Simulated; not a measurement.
# F6NaYCs2, a composed functional: a self-consistent calculation at fixed positions

Program: an electronic-structure code (development build), plane waves with its own PAW datasets. The cell is a known structure type with other elements put in, at an estimated volume. It was generated, and needn't be a real material.

## Input

Lengths are in Å, energies in eV and positions fractional. Keys for the starting density, mixing and convergence are left out.

```yaml
crystal:
  lattice:
    - [0.0, 4.430654, 4.430654]
    - [4.430654, 0.0, 4.430654]
    - [4.430654, 4.430654, 0.0]
  atoms:
    - { symbol: F, position: [0.756, 0.244, 0.244] }
    - { symbol: F, position: [0.244, 0.756, 0.244] }
    - { symbol: F, position: [0.244, 0.756, 0.756] }
    - { symbol: F, position: [0.756, 0.244, 0.756] }
    - { symbol: F, position: [0.244, 0.244, 0.756] }
    - { symbol: F, position: [0.756, 0.756, 0.244] }
    - { symbol: Na, position: [0.5, 0.5, 0.5] }
    - { symbol: "Y", position: [0.0, 0.0, 0.0] }
    - { symbol: Cs, position: [0.25, 0.25, 0.25] }
    - { symbol: Cs, position: [0.75, 0.75, 0.75] }
kpoints:
  mp_grid: { grid: [2, 2, 2], shift: [0, 0, 0] }
magnetization:
  spin_polarized: false
scf:
  occupations: { method: cold, width: 0.1354 }
hamiltonian:
  pseudopotentials: { kind: paw }
  xc:
    exchange: pbe
    correlation: pbe
    exx: { coeff: 0.328, omega: 0.122 }
basis:
  ecutwfc: 420
```

## Result

The hybrid ran on the mesh above. Its free energy and density were then corrected to a 4×4×4 mesh, by adding the change that a PBE run showed between the two meshes.

- Free energy: -21558.9972 eV per cell, -2155.8997 eV per atom (its zero depends on the PAW datasets)
- Valence electrons: 80
- k-points at the start of the run: 3
- Spin: not polarised

Electrons near each atom are the smooth valence density's integral over a sphere (radii in Å: F 0.96, Na 1.40, Y 1.40, Cs 1.40). The spheres may overlap, only waves up to 11 Å⁻¹ are summed, and the values aren't ionic charges.

| Atom | Electrons |
|---|---|
| F 1 | 6.78 |
| F 2 | 6.78 |
| F 3 | 6.78 |
| F 4 | 6.78 |
| F 5 | 6.78 |
| F 6 | 6.78 |
| Na 7 | 8.46 |
| Y 8 | 9.08 |
| Cs 9 | 6.73 |
| Cs 10 | 6.73 |

Long-wave Fourier components of the smooth valence density, as its integral over the cell times exp(-iG·r), in electrons:

| h k l | d, Å | Re | Im |
|---|---|---|---|
| 0 0 1 | 5.116 | 1.56 | 0.00 |
| 0 1 0 | 5.116 | 1.56 | 0.00 |
| 1 0 0 | 5.116 | 1.56 | 0.00 |
| 1 1 1 | 5.116 | 1.56 | 0.00 |
| 0 1 1 | 4.431 | 17.3 | 0.00 |
| 1 0 1 | 4.431 | 17.3 | 0.00 |
| 1 1 0 | 4.431 | 17.3 | 0.00 |
| 0 1 -1 | 3.133 | 7.48 | 0.00 |
| 1 0 -1 | 3.133 | 7.48 | 0.00 |
| 1 1 2 | 3.133 | 7.48 | 0.00 |
| 1 2 1 | 3.133 | 7.48 | 0.00 |
| 1 -1 0 | 3.133 | 7.48 | 0.00 |
| 2 1 1 | 3.133 | 7.48 | 0.00 |
| 0 1 2 | 2.672 | -2.15 | 0.00 |

This state isn't known to be the ground state.
